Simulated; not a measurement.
# O12Ge4Cu4, PBE +U: a self-consistent calculation at fixed positions

Program: an electronic-structure code (development build), plane waves with its own PAW datasets. The cell matches entry 1539510 of the Crystallography Open Database, at 0.965 times its volume per atom.

## Input

Lengths are in Å, energies in eV and positions fractional. Keys for the starting density, mixing and convergence are left out.

```yaml
crystal:
  lattice:
    - [4.75273437, 0.0, 2.90598581]
    - [0.0, 8.3691601, 0.0]
    - [4.75273437, 0.0, -2.90598581]
  atoms:
    - { symbol: O, position: [0.435, 0.25, 0.435] }
    - { symbol: O, position: [0.935, 0.25, 0.935] }
    - { symbol: O, position: [0.065, 0.75, 0.065] }
    - { symbol: O, position: [0.565, 0.75, 0.565] }
    - { symbol: O, position: [0.39065, 0.0838, 0.89065] }
    - { symbol: O, position: [0.89065, 0.0838, 0.39065] }
    - { symbol: O, position: [0.10935, 0.9162, 0.60935] }
    - { symbol: O, position: [0.60935, 0.9162, 0.10935] }
    - { symbol: O, position: [0.39065, 0.4162, 0.89065] }
    - { symbol: O, position: [0.89065, 0.4162, 0.39065] }
    - { symbol: O, position: [0.10935, 0.5838, 0.60935] }
    - { symbol: O, position: [0.60935, 0.5838, 0.10935] }
    - { symbol: Ge, position: [0.28715, 0.25, 0.78715] }
    - { symbol: Ge, position: [0.78715, 0.25, 0.28715] }
    - { symbol: Ge, position: [0.21285, 0.75, 0.71285] }
    - { symbol: Ge, position: [0.71285, 0.75, 0.21285] }
    - { symbol: Cu, position: [0.25, 0.0, 0.25] }
    - { symbol: Cu, position: [0.75, 0.0, 0.75] }
    - { symbol: Cu, position: [0.25, 0.5, 0.25] }
    - { symbol: Cu, position: [0.75, 0.5, 0.75] }
kpoints:
  mp_grid: { grid: [4, 2, 4], shift: [0.5, 0.5, 0.5] }
magnetization:
  spin_polarized: true
scf:
  occupations: { method: fermi_dirac }
hamiltonian:
  pseudopotentials: { kind: paw }
  xc: pbe
  hubbard:
    projectors: all-electron-ortho-atomic
    sites: [{ species: Cu, l: d, u: 6.97, j: 0.64 }]
basis:
  ecutwfc: 420
```

## Result

- Free energy: -50478.3603 eV per cell, -2523.9180 eV per atom (its zero depends on the PAW datasets)
- Energy extrapolated to zero smearing: -50478.3603 eV per cell
- Valence electrons: 204
- k-points at the start of the run: 16 (the crystal's symmetry wasn't imposed)
- Spin: collinear

Electrons near each atom are the smooth valence density's integral over a sphere (radii in Å: O 0.95, Ge 1.40, Cu 1.40). The spheres may overlap, only waves up to 11 Å⁻¹ are summed, and the values aren't ionic charges. The spin moments are the program's own, from other spheres that don't overlap.

| Atom | Electrons | Spin moment, μB |
|---|---|---|
| O 1 | 5.83 | 0.00 |
| O 2 | 5.83 | 0.00 |
| O 3 | 5.83 | 0.00 |
| O 4 | 5.83 | 0.00 |
| O 5 | 5.83 | 0.00 |
| O 6 | 5.83 | 0.00 |
| O 7 | 5.83 | 0.00 |
| O 8 | 5.83 | 0.00 |
| O 9 | 5.83 | 0.00 |
| O 10 | 5.83 | 0.00 |
| O 11 | 5.83 | 0.00 |
| O 12 | 5.83 | 0.00 |
| Ge 13 | 15.39 | 0.00 |
| Ge 14 | 15.39 | 0.00 |
| Ge 15 | 15.39 | 0.00 |
| Ge 16 | 15.39 | 0.00 |
| Cu 17 | 19.13 | 0.70 |
| Cu 18 | 19.13 | -0.70 |
| Cu 19 | 19.13 | -0.70 |
| Cu 20 | 19.13 | 0.70 |

Long-wave Fourier components of the smooth valence density, as its integral over the cell times exp(-iG·r), in electrons:

| h k l | d, Å | Re | Im |
|---|---|---|---|
| 1 0 1 | 4.753 | -19.4 | 0.00 |
| 0 2 0 | 4.185 | 20.8 | 0.00 |
| 1 1 1 | 4.133 | -25.1 | 0.00 |
| 1 -1 1 | 4.133 | 25.1 | 0.00 |
| 1 2 1 | 3.141 | -109 | 0.00 |
| 1 -2 1 | 3.141 | -109 | 0.00 |
| 1 0 -1 | 2.906 | 2.03 | 0.00 |
| 0 0 2 | 2.479 | -66.1 | 0.00 |
| 2 0 0 | 2.479 | -66.1 | 0.00 |
| 1 3 1 | 2.406 | -25.4 | 0.00 |
| 1 -3 1 | 2.406 | 25.4 | 0.00 |
| 1 2 -1 | 2.387 | 54.8 | 0.00 |
| 1 -2 -1 | 2.387 | 54.8 | 0.00 |
| 0 1 2 | 2.377 | 41.0 | 0.00 |

This state isn't known to be the ground state.
